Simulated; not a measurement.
# Cd2Sb4Se6Br4As, r2SCAN: a self-consistent calculation at fixed positions

Program: an electronic-structure code (development build), plane waves with its own PAW datasets. The cell is a crystal's, with a point defect. It was generated, and needn't be a real material.

## Input

Lengths are in Å, energies in eV and positions fractional. Keys for the starting density, mixing and convergence are left out.

```yaml
crystal:
  lattice:
    - [0.013247, 3.981881, 0.068052]
    - [10.852188, -1.956395, -0.09337]
    - [-4.700323, 1.796166, -10.470966]
  atoms:
    - { symbol: Cd, position: [0.375889, 0.147182, 0.455767] }
    - { symbol: Cd, position: [0.657049, 0.857495, 0.56157] }
    - { symbol: Sb, position: [0.048607, 0.31319, 0.223409] }
    - { symbol: Sb, position: [0.992974, 0.690847, 0.780924] }
    - { symbol: Sb, position: [0.678351, 0.318763, 0.907763] }
    - { symbol: Sb, position: [0.273758, 0.684476, 0.089588] }
    - { symbol: Se, position: [0.34901, 0.521148, 0.867342] }
    - { symbol: Se, position: [0.65718, 0.500881, 0.143501] }
    - { symbol: Se, position: [0.111191, 0.173613, 0.977009] }
    - { symbol: Se, position: [0.894154, 0.835691, 0.031781] }
    - { symbol: Se, position: [0.432235, 0.130115, 0.215195] }
    - { symbol: Se, position: [0.54943, 0.864567, 0.788881] }
    - { symbol: Br, position: [0.218378, 0.07189, 0.648884] }
    - { symbol: Br, position: [0.804083, 0.935685, 0.347189] }
    - { symbol: Br, position: [0.904936, 0.328455, 0.54103] }
    - { symbol: Br, position: [0.085761, 0.660571, 0.450078] }
    - { symbol: As, position: [0.623252, 0.482811, 0.404776] }
kpoints:
  mp_grid: { grid: [5, 2, 2], shift: [0.5, 0.0, 0.0] }
magnetization:
  spin_polarized: false
scf:
  occupations: { method: fermi_dirac, width: 0.0222 }
  lower_state_search: "off"
hamiltonian:
  pseudopotentials: { kind: paw }
  xc: r2scan
basis:
  ecutwfc: 500
```

## Result

- Free energy: -91442.7660 eV per cell, -5378.9862 eV per atom (its zero depends on the PAW datasets)
- Energy extrapolated to zero smearing: -91442.7578 eV per cell
- Valence electrons: 239
- k-points at the start of the run: 12
- Spin: not polarised

Electrons near each atom are the smooth valence density's integral over a sphere (radii in Å: Cd 1.40, Sb 1.40, Se 1.40, Br 1.40, As 1.40). The spheres may overlap, only waves up to 11 Å⁻¹ are summed, and the values aren't ionic charges.

| Atom | Electrons |
|---|---|
| Cd 1 | 18.65 |
| Cd 2 | 18.61 |
| Sb 3 | 12.97 |
| Sb 4 | 12.91 |
| Sb 5 | 12.86 |
| Sb 6 | 12.96 |
| Se 7 | 15.06 |
| Se 8 | 14.98 |
| Se 9 | 14.94 |
| Se 10 | 14.94 |
| Se 11 | 14.96 |
| Se 12 | 15.01 |
| Br 13 | 6.11 |
| Br 14 | 6.09 |
| Br 15 | 6.12 |
| Br 16 | 6.17 |
| As 17 | 13.91 |

Long-wave Fourier components of the smooth valence density, as its integral over the cell times exp(-iG·r), in electrons:

| h k l | d, Å | Re | Im |
|---|---|---|---|
| 0 0 1 | 10.526 | 18.1 | -8.10 |
| 0 1 0 | 9.934 | -2.58 | -0.19 |
| 0 1 -1 | 9.352 | 11.1 | -4.80 |
| 0 1 1 | 6.099 | -52.8 | 13.0 |
| 0 1 -2 | 5.699 | -9.21 | 12.1 |
| 0 2 -1 | 5.415 | 3.36 | 6.72 |
| 0 0 2 | 5.263 | 21.1 | 9.63 |
| 0 2 0 | 4.967 | -17.0 | 0.14 |
| 0 2 -2 | 4.676 | -18.0 | -11.8 |
| 0 1 2 | 4.026 | 26.3 | -17.3 |
| 0 2 1 | 3.922 | -31.1 | -11.3 |
| 1 0 0 | 3.911 | -22.4 | 5.20 |
| 1 -1 1 | 3.875 | -17.3 | 0.90 |
| 0 1 -3 | 3.830 | -20.6 | -10.3 |

This state isn't known to be the ground state.
